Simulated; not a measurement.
# NaScF2, PBE: a self-consistent calculation at fixed positions

Program: an electronic-structure code (development build), plane waves with its own PAW datasets. The cell is a known structure type with other elements put in, at an estimated volume. It was generated, and needn't be a real material.

## Input

Lengths are in Å, energies in eV and positions fractional. Keys for the starting density, mixing and convergence are left out.

```yaml
crystal:
  lattice:
    - [3.314854, 0.0, 0.0]
    - [-1.657427, 2.870751, 0.0]
    - [0.0, -1.913831, 5.678315]
  atoms:
    - { symbol: Na, position: [0.5, 0.0, 0.5] }
    - { symbol: Sc, position: [0.0, 0.0, 0.0] }
    - { symbol: F, position: [0.262, 0.524, 0.786] }
    - { symbol: F, position: [0.738, 0.476, 0.214] }
kpoints:
  mp_grid: { grid: [6, 7, 3], shift: [0.5, 0.0, 0.5] }
magnetization:
  spin_polarized: false
scf:
  occupations: { method: fermi_dirac }
  lower_state_search: "off"
hamiltonian:
  pseudopotentials: { kind: paw }
  xc: pbe
basis:
  ecutwfc: 420
```

## Result

- Free energy: -5241.9338 eV per cell, -1310.4835 eV per atom (its zero depends on the PAW datasets)
- Energy extrapolated to zero smearing: -5241.8945 eV per cell
- Valence electrons: 34
- k-points at the start of the run: 63
- Spin: not polarised

Electrons near each atom are the smooth valence density's integral over a sphere (radii in Å: Na 1.40, Sc 1.40, F 0.96). The spheres may overlap, only waves up to 11 Å⁻¹ are summed, and the values aren't ionic charges.

| Atom | Electrons |
|---|---|
| Na 1 | 8.37 |
| Sc 2 | 9.74 |
| F 3 | 6.72 |
| F 4 | 6.72 |

Long-wave Fourier components of the smooth valence density, as its integral over the cell times exp(-iG·r), in electrons:

| h k l | d, Å | Re | Im |
|---|---|---|---|
| 0 0 1 | 5.678 | 4.02 | 0.00 |
| 0 0 2 | 2.839 | 3.10 | 0.00 |
| 1 0 0 | 2.831 | -1.21 | 0.00 |
| 1 -1 0 | 2.831 | -1.21 | 0.00 |
| 0 1 -1 | 2.831 | -1.21 | 0.00 |
| 0 1 0 | 2.720 | 2.06 | 0.00 |
| 1 0 -1 | 2.720 | 2.06 | 0.00 |
| 1 -1 1 | 2.720 | 2.06 | 0.00 |
| 0 1 -2 | 2.380 | 20.1 | 0.00 |
| 1 0 1 | 2.380 | 20.1 | 0.00 |
| 1 -1 -1 | 2.380 | 20.1 | 0.00 |
| 0 1 1 | 2.195 | -4.14 | 0.00 |
| 1 0 -2 | 2.195 | -4.14 | 0.00 |
| 1 -1 2 | 2.195 | -4.14 | 0.00 |

This state isn't known to be the ground state.
